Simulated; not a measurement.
# MnN2, PBE: a self-consistent calculation at fixed positions

Program: an electronic-structure code (development build), plane waves with its own PAW datasets. The cell is a known structure type with other elements put in, then strained and with its atoms displaced. It was generated, and needn't be a real material.

## Input

Lengths are in Å, energies in eV and positions fractional. Keys for the starting density, mixing and convergence are left out.

```yaml
crystal:
  lattice:
    - [-0.061685, 2.460974, 2.416141]
    - [2.406071, -0.041523, 2.395979]
    - [2.416753, 2.451495, -0.052206]
  atoms:
    - { symbol: Mn, position: [0.996528, 0.990133, 0.012366] }
    - { symbol: "N", position: [0.238616, 0.254061, 0.25651] }
    - { symbol: "N", position: [0.755213, 0.754942, 0.760951] }
kpoints:
  mp_grid: { grid: [6, 6, 6], shift: [0.0, 0.5, 0.0] }
magnetization:
  spin_polarized: false
scf:
  occupations: { method: fermi_dirac }
  lower_state_search: "off"
hamiltonian:
  pseudopotentials: { kind: paw }
  xc: pbe
basis:
  ecutwfc: 420
```

## Result

- Free energy: -4663.4746 eV per cell, -1554.4915 eV per atom (its zero depends on the PAW datasets)
- Energy extrapolated to zero smearing: -4663.4041 eV per cell
- Valence electrons: 25
- k-points at the start of the run: 108
- Spin: not polarised

Electrons near each atom are the smooth valence density's integral over a sphere (radii in Å: Mn 1.40, N 1.02). The spheres may overlap, only waves up to 11 Å⁻¹ are summed, and the values aren't ionic charges.

| Atom | Electrons |
|---|---|
| Mn 1 | 14.95 |
| N 2 | 4.59 |
| N 3 | 4.59 |

Long-wave Fourier components of the smooth valence density, as its integral over the cell times exp(-iG·r), in electrons:

| h k l | d, Å | Re | Im |
|---|---|---|---|
| 1 0 0 | 2.864 | 10.3 | 0.22 |
| 0 0 1 | 2.850 | 10.0 | -0.78 |
| 0 1 0 | 2.832 | 9.91 | 0.62 |
| 1 1 1 | 2.769 | 9.34 | 0.09 |
| 1 0 1 | 2.476 | 3.57 | -0.31 |
| 0 1 1 | 2.441 | 3.57 | 0.32 |
| 1 1 0 | 2.431 | 3.53 | 0.81 |
| 1 -1 0 | 1.757 | 9.49 | -0.11 |
| 1 0 -1 | 1.749 | 9.42 | 0.86 |
| 0 1 -1 | 1.747 | 9.34 | 0.97 |
| 2 1 1 | 1.723 | 9.15 | 0.05 |
| 1 1 2 | 1.720 | 9.08 | -0.79 |
| 1 2 1 | 1.697 | 8.90 | 0.16 |
| 1 -1 1 | 1.499 | 5.23 | -0.59 |

This state isn't known to be the ground state.
